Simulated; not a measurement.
# Na2Ga2F8, a composed functional: a self-consistent calculation at fixed positions

Program: an electronic-structure code (development build), plane waves with its own PAW datasets. The cell is a known structure type with other elements put in, at an estimated volume. It was generated, and needn't be a real material.

## Input

Lengths are in Å, energies in eV and positions fractional. Keys for the starting density, mixing and convergence are left out.

```yaml
crystal:
  lattice:
    - [3.598798, 3.296178, 0.0]
    - [3.598798, -3.296178, 0.0]
    - [0.0, 0.0, -7.15001]
  atoms:
    - { symbol: Na, position: [0.6552, 0.3448, 0.75] }
    - { symbol: Na, position: [0.3448, 0.6552, 0.25] }
    - { symbol: Ga, position: [0.1608, 0.8392, 0.75] }
    - { symbol: Ga, position: [0.8392, 0.1608, 0.25] }
    - { symbol: F, position: [0.292, 0.708, 0.9154] }
    - { symbol: F, position: [0.708, 0.292, 0.4154] }
    - { symbol: F, position: [0.708, 0.292, 0.0846] }
    - { symbol: F, position: [0.292, 0.708, 0.5846] }
    - { symbol: F, position: [0.1956, 0.1332, 0.75] }
    - { symbol: F, position: [0.8044, 0.8668, 0.25] }
    - { symbol: F, position: [0.1332, 0.1956, 0.25] }
    - { symbol: F, position: [0.8668, 0.8044, 0.75] }
kpoints:
  mp_grid: { grid: [4, 4, 3], shift: [0.5, 0.5, 0.0] }
magnetization:
  spin_polarized: false
scf:
  occupations: { method: fermi_dirac }
  lower_state_search: "off"
hamiltonian:
  pseudopotentials: { kind: paw }
  xc:
    exchange: { pbe: { weight: 1.0, kappa: 0.953, mu: 0.1639 } }
    correlation: { pbe: { weight: 1.0, beta: 0.0436 } }
basis:
  ecutwfc: 420
```

## Result

- Free energy: -16924.6630 eV per cell, -1410.3886 eV per atom (its zero depends on the PAW datasets)
- Energy extrapolated to zero smearing: -16924.6630 eV per cell
- Valence electrons: 100
- k-points at the start of the run: 12
- Spin: not polarised

Electrons near each atom are the smooth valence density's integral over a sphere (radii in Å: Na 1.40, Ga 1.40, F 0.96). The spheres may overlap, only waves up to 11 Å⁻¹ are summed, and the values aren't ionic charges.

| Atom | Electrons |
|---|---|
| Na 1 | 8.17 |
| Na 2 | 8.17 |
| Ga 3 | 20.76 |
| Ga 4 | 20.76 |
| F 5 | 7.05 |
| F 6 | 7.05 |
| F 7 | 7.05 |
| F 8 | 7.05 |
| F 9 | 7.05 |
| F 10 | 7.05 |
| F 11 | 7.05 |
| F 12 | 7.05 |

Long-wave Fourier components of the smooth valence density, as its integral over the cell times exp(-iG·r), in electrons:

| h k l | d, Å | Re | Im |
|---|---|---|---|
| 1 0 0 | 4.861 | 9.04 | 0.00 |
| 0 1 0 | 4.861 | 9.04 | 0.00 |
| 0 1 1 | 4.020 | -19.7 | 0.00 |
| 0 1 -1 | 4.020 | 19.7 | 0.00 |
| 1 0 1 | 4.020 | 19.7 | 0.00 |
| 1 0 -1 | 4.020 | -19.7 | 0.00 |
| 1 1 0 | 3.599 | 46.1 | 0.00 |
| 0 0 2 | 3.575 | -45.7 | 0.00 |
| 1 -1 0 | 3.296 | -11.8 | 0.00 |
| 1 -1 1 | 2.993 | 31.3 | 0.00 |
| 1 -1 -1 | 2.993 | -31.3 | 0.00 |
| 0 1 2 | 2.880 | -15.7 | 0.00 |
| 0 1 -2 | 2.880 | -15.7 | 0.00 |
| 1 0 2 | 2.880 | -15.7 | 0.00 |

This state isn't known to be the ground state.
